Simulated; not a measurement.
# Gd2O6H6, PBE: a self-consistent calculation at fixed positions

Program: an electronic-structure code (development build), plane waves with its own PAW datasets. The cell comes from a database entry, at a slightly scaled volume.

## Input

Lengths are in Å, energies in eV and positions fractional. Keys for the starting density, mixing and convergence are left out.

```yaml
crystal:
  lattice:
    - [3.148507, 5.453371, 0.0]
    - [-3.148507, 5.453371, 0.0]
    - [0.0, 0.0, 3.604392]
  atoms:
    - { symbol: Gd, position: [0.6667, 0.6666, 0.25] }
    - { symbol: Gd, position: [0.3334, 0.3333, 0.75] }
    - { symbol: O, position: [0.6033, 0.0837, 0.25] }
    - { symbol: O, position: [0.9163, 0.687, 0.75] }
    - { symbol: O, position: [0.313, 0.6033, 0.25] }
    - { symbol: O, position: [0.3967, 0.9163, 0.75] }
    - { symbol: O, position: [0.0837, 0.313, 0.25] }
    - { symbol: O, position: [0.687, 0.3967, 0.75] }
    - { symbol: H, position: [0.7574, 0.083471, 0.25] }
    - { symbol: H, position: [0.916529, 0.840871, 0.75] }
    - { symbol: H, position: [0.159129, 0.7574, 0.25] }
    - { symbol: H, position: [0.2426, 0.916529, 0.75] }
    - { symbol: H, position: [0.083471, 0.159129, 0.25] }
    - { symbol: H, position: [0.840871, 0.2426, 0.75] }
kpoints:
  mp_grid: { grid: [4, 4, 5], shift: [0.0, 0.0, 0.5] }
magnetization:
  spin_polarized: false
scf:
  occupations: { method: fermi_dirac }
  lower_state_search: "off"
hamiltonian:
  pseudopotentials: { kind: paw }
  xc: pbe
basis:
  ecutwfc: 420
```

## Result

- Free energy: -22159.9522 eV per cell, -1582.8537 eV per atom (its zero depends on the PAW datasets)
- Energy extrapolated to zero smearing: -22159.1688 eV per cell
- Valence electrons: 78
- k-points at the start of the run: 30
- Spin: not polarised

Electrons near each atom are the smooth valence density's integral over a sphere (radii in Å: Gd 1.40, O 0.95, H 0.66). The spheres may overlap, only waves up to 11 Å⁻¹ are summed, and the values aren't ionic charges.

| Atom | Electrons |
|---|---|
| Gd 1 | 15.77 |
| Gd 2 | 15.77 |
| O 3 | 5.85 |
| O 4 | 5.85 |
| O 5 | 5.85 |
| O 6 | 5.85 |
| O 7 | 5.85 |
| O 8 | 5.85 |
| H 9 | 1.06 |
| H 10 | 1.06 |
| H 11 | 1.06 |
| H 12 | 1.06 |
| H 13 | 1.06 |
| H 14 | 1.06 |

Long-wave Fourier components of the smooth valence density, as its integral over the cell times exp(-iG·r), in electrons:

| h k l | d, Å | Re | Im |
|---|---|---|---|
| 1 0 0 | 5.453 | -16.2 | 0.00 |
| 0 1 0 | 5.453 | -16.2 | 0.00 |
| 1 1 0 | 5.453 | -16.2 | 0.00 |
| 1 -1 0 | 3.148 | 10.8 | -0.01 |
| 2 1 0 | 3.148 | 10.8 | -0.01 |
| 1 2 0 | 3.148 | 10.8 | 0.01 |
| 0 1 1 | 3.007 | 10.4 | 0.01 |
| 0 1 -1 | 3.007 | -10.4 | -0.01 |
| 1 0 1 | 3.007 | 10.4 | -0.01 |
| 1 0 -1 | 3.007 | -10.4 | 0.01 |
| 1 1 1 | 3.007 | -10.4 | 0.00 |
| 1 1 -1 | 3.007 | 10.4 | 0.00 |
| 2 0 0 | 2.727 | -10.2 | 0.01 |
| 0 2 0 | 2.727 | -10.2 | -0.01 |

This state isn't known to be the ground state.
